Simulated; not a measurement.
# Au3Ga3Mg3, r2SCAN: a self-consistent calculation at fixed positions

Program: an electronic-structure code (development build), plane waves with its own PAW datasets. The cell is strained, with displaced atoms. It was generated, and needn't be a real material.

## Input

Lengths are in Å, energies in eV and positions fractional. Keys for the starting density, mixing and convergence are left out.

```yaml
crystal:
  lattice:
    - [7.25673, 0.114174, -0.155127]
    - [-3.529488, 6.234996, -0.025694]
    - [-0.071031, -0.054595, 3.334727]
  atoms:
    - { symbol: Au, position: [0.017881, 0.006417, 0.00096] }
    - { symbol: Au, position: [0.309703, 0.651452, 0.547572] }
    - { symbol: Au, position: [0.675654, 0.351446, 0.476392] }
    - { symbol: Ga, position: [0.285503, 0.997433, 0.491561] }
    - { symbol: Ga, position: [0.717974, 0.734293, 0.525634] }
    - { symbol: Ga, position: [0.963724, 0.269994, 0.474867] }
    - { symbol: Mg, position: [0.624537, 0.016515, 0.99607] }
    - { symbol: Mg, position: [0.381193, 0.380547, 0.007872] }
    - { symbol: Mg, position: [0.973077, 0.59584, 0.979575] }
kpoints:
  mp_grid: { grid: [3, 3, 5], shift: [0.5, 0.5, 0.0] }
magnetization:
  spin_polarized: false
scf:
  occupations: { method: methfessel_paxton, width: 0.0718 }
  lower_state_search: "off"
hamiltonian:
  pseudopotentials: { kind: paw }
  xc: r2scan
basis:
  ecutwfc: 500
```

## Result

- Free energy: -56643.7682 eV per cell, -6293.7520 eV per atom (its zero depends on the PAW datasets)
- Energy extrapolated to zero smearing: -56643.7681 eV per cell
- Valence electrons: 126
- k-points at the start of the run: 23
- Spin: not polarised

Electrons near each atom are the smooth valence density's integral over a sphere (radii in Å: Au 1.40, Ga 1.40, Mg 1.40). The spheres may overlap, only waves up to 11 Å⁻¹ are summed, and the values aren't ionic charges.

| Atom | Electrons |
|---|---|
| Au 1 | 18.15 |
| Au 2 | 18.02 |
| Au 3 | 18.17 |
| Ga 4 | 12.19 |
| Ga 5 | 12.11 |
| Ga 6 | 12.27 |
| Mg 7 | 9.01 |
| Mg 8 | 9.05 |
| Mg 9 | 9.14 |

Long-wave Fourier components of the smooth valence density, as its integral over the cell times exp(-iG·r), in electrons:

| h k l | d, Å | Re | Im |
|---|---|---|---|
| 1 0 0 | 6.365 | 5.39 | 1.91 |
| 0 1 0 | 6.287 | 1.08 | -2.24 |
| 1 -1 0 | 6.199 | 0.43 | -1.98 |
| 1 1 0 | 3.677 | 18.3 | -6.97 |
| 2 -1 0 | 3.625 | 13.4 | 3.52 |
| 1 -2 0 | 3.582 | 18.3 | -5.96 |
| 0 0 1 | 3.331 | -18.6 | 2.11 |
| 2 0 0 | 3.182 | -5.61 | 2.65 |
| 0 2 0 | 3.144 | 5.93 | -1.10 |
| 2 -2 0 | 3.100 | 2.56 | -2.83 |
| 1 0 -1 | 3.018 | 10.2 | -0.74 |
| 0 1 -1 | 2.983 | 21.9 | -0.22 |
| 1 -1 -1 | 2.959 | 18.9 | -0.64 |
| 1 -1 1 | 2.910 | 12.3 | -1.15 |

This state isn't known to be the ground state.
